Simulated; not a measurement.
# TiF6Rb2Na, r2SCAN +U: a self-consistent calculation at fixed positions

Program: an electronic-structure code (development build), plane waves with its own PAW datasets. The cell is a known structure type with other elements put in, at an estimated volume. It was generated, and needn't be a real material.

## Input

Lengths are in Å, energies in eV and positions fractional. Keys for the starting density, mixing and convergence are left out.

```yaml
crystal:
  lattice:
    - [0.0, 4.198405, 4.198405]
    - [4.198405, 0.0, 4.198405]
    - [4.198405, 4.198405, 0.0]
  atoms:
    - { symbol: Ti, position: [0.0, 0.0, 0.0] }
    - { symbol: F, position: [0.7716, 0.2284, 0.2284] }
    - { symbol: F, position: [0.2284, 0.7716, 0.2284] }
    - { symbol: F, position: [0.2284, 0.7716, 0.7716] }
    - { symbol: F, position: [0.7716, 0.2284, 0.7716] }
    - { symbol: F, position: [0.2284, 0.2284, 0.7716] }
    - { symbol: F, position: [0.7716, 0.7716, 0.2284] }
    - { symbol: Rb, position: [0.25, 0.25, 0.25] }
    - { symbol: Rb, position: [0.75, 0.75, 0.75] }
    - { symbol: Na, position: [0.5, 0.5, 0.5] }
kpoints:
  mp_grid: { grid: [4, 4, 4], shift: [0.0, 0.0, 0.0] }
magnetization:
  spin_polarized: true
scf:
  occupations: { method: gaussian, width: 0.1496 }
hamiltonian:
  pseudopotentials: { kind: paw }
  xc: r2scan
  hubbard:
    projectors: all-electron-ortho-atomic
    sites: [{ species: Ti, l: d, u: 7.18, j: 0.58 }]
    double_counting: amf
basis:
  ecutwfc: 500
```

## Result

- Free energy: -15425.4801 eV per cell, -1542.5480 eV per atom (its zero depends on the PAW datasets)
- Energy extrapolated to zero smearing: -15425.4801 eV per cell
- Valence electrons: 81
- k-points at the start of the run: 36 (the crystal's symmetry wasn't imposed)
- Spin: collinear
- Total spin moment of the cell: about 1.0 μB

Electrons near each atom are the smooth valence density's integral over a sphere (radii in Å: Ti 1.40, F 0.96, Rb 1.40, Na 1.40). The spheres may overlap, only waves up to 11 Å⁻¹ are summed, and the values aren't ionic charges. The spin moments are the program's own, from other spheres that don't overlap.

| Atom | Electrons | Spin moment, μB |
|---|---|---|
| Ti 1 | 12.09 | 0.63 |
| F 2 | 6.78 | 0.02 |
| F 3 | 6.79 | 0.03 |
| F 4 | 6.78 | 0.02 |
| F 5 | 6.79 | 0.03 |
| F 6 | 6.78 | 0.02 |
| F 7 | 6.78 | 0.02 |
| Rb 8 | 7.47 | 0.00 |
| Rb 9 | 7.47 | 0.00 |
| Na 10 | 8.43 | 0.00 |

Eigenvalues of the Hubbard occupation matrices (spin up; spin down):

- Ti 1 3d: 0.09 0.09 0.17 0.19 0.99; 0.08 0.11 0.11 0.20 0.21

Long-wave Fourier components of the smooth valence density, as its integral over the cell times exp(-iG·r), in electrons:

| h k l | d, Å | Re | Im |
|---|---|---|---|
| 0 0 1 | 4.848 | 6.91 | 0.00 |
| 0 1 0 | 4.848 | 6.94 | 0.00 |
| 1 0 0 | 4.848 | 6.91 | 0.00 |
| 1 1 1 | 4.848 | 6.94 | 0.00 |
| 0 1 1 | 4.198 | 17.7 | 0.00 |
| 1 0 1 | 4.198 | 17.6 | 0.00 |
| 1 1 0 | 4.198 | 17.7 | 0.00 |
| 0 1 -1 | 2.969 | 11.8 | 0.00 |
| 1 0 -1 | 2.969 | 11.7 | 0.00 |
| 1 1 2 | 2.969 | 11.8 | 0.00 |
| 1 2 1 | 2.969 | 11.9 | 0.00 |
| 1 -1 0 | 2.969 | 11.8 | 0.00 |
| 2 1 1 | 2.969 | 11.8 | 0.00 |
| 0 1 2 | 2.532 | -1.20 | 0.00 |

This state isn't known to be the ground state.
